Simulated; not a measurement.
# Fe2Cl2O2, HSE06: a self-consistent calculation at fixed positions

Program: an electronic-structure code (development build), plane waves with its own PAW datasets. The cell is strained, with displaced atoms. It was generated, and needn't be a real material.

## Input

Lengths are in Å, energies in eV and positions fractional. Keys for the starting density, mixing and convergence are left out.

```yaml
crystal:
  lattice:
    - [3.717322, 0.048548, 0.048924]
    - [0.099038, 7.636512, 0.223109]
    - [0.043053, 0.096243, 3.390863]
  atoms:
    - { symbol: Fe, position: [0.994347, 0.104207, 0.497146], spin: 4.0 }
    - { symbol: Fe, position: [0.50075, 0.897127, 0.995436], spin: 4.0 }
    - { symbol: Cl, position: [0.007431, 0.297935, 0.001214] }
    - { symbol: Cl, position: [0.513769, 0.693592, 0.502027] }
    - { symbol: O, position: [0.985046, 0.917495, 0.00947] }
    - { symbol: O, position: [0.495211, 0.085028, 0.497695] }
kpoints:
  mp_grid: { grid: [5, 3, 5], shift: [0, 0, 0] }
magnetization:
  spin_polarized: true
scf:
  occupations: { method: fermi_dirac, width: 0.1278 }
hamiltonian:
  pseudopotentials: { kind: paw }
  xc: hse06
basis:
  ecutwfc: 420
```

## Result

- Free energy: -12255.0715 eV per cell, -2042.5119 eV per atom (its zero depends on the PAW datasets)
- Energy extrapolated to zero smearing: -12255.0713 eV per cell
- Valence electrons: 58
- k-points at the start of the run: 38
- Spin: collinear
- Total spin moment of the cell: about 10.0 μB

Electrons near each atom are the smooth valence density's integral over a sphere (radii in Å: Fe 1.40, Cl 1.28, O 0.95). The spheres may overlap, only waves up to 11 Å⁻¹ are summed, and the values aren't ionic charges. The spin moments are the program's own, from other spheres that don't overlap.

| Atom | Electrons | Spin moment, μB |
|---|---|---|
| Fe 1 | 16.00 | 3.85 |
| Fe 2 | 15.93 | 3.80 |
| Cl 3 | 6.37 | 0.21 |
| Cl 4 | 6.33 | 0.21 |
| O 5 | 5.81 | 0.41 |
| O 6 | 5.81 | 0.42 |

Long-wave Fourier components of the smooth valence density, as its integral over the cell times exp(-iG·r), in electrons:

| h k l | d, Å | Re | Im |
|---|---|---|---|
| 0 1 0 | 7.625 | 29.5 | -0.28 |
| 0 2 0 | 3.813 | 4.31 | -0.54 |
| 1 0 0 | 3.716 | -0.01 | 1.00 |
| 0 0 1 | 3.386 | -0.01 | -0.23 |
| 1 1 0 | 3.373 | -0.43 | -16.5 |
| 1 -1 0 | 3.308 | 0.73 | 17.4 |
| 0 1 1 | 3.162 | -0.02 | 11.1 |
| 0 1 -1 | 3.031 | 0.56 | 11.5 |
| 1 2 0 | 2.695 | -0.18 | -9.30 |
| 1 -2 0 | 2.628 | -0.33 | 9.65 |
| 0 2 1 | 2.607 | -0.18 | 30.1 |
| 0 3 0 | 2.542 | -3.28 | 0.44 |
| 1 0 1 | 2.534 | -6.81 | -0.86 |
| 1 0 -1 | 2.472 | -6.98 | 0.56 |

This state isn't known to be the ground state. A hybrid can settle in a wrong state on a partly filled d or f shell, so these values are doubtful.
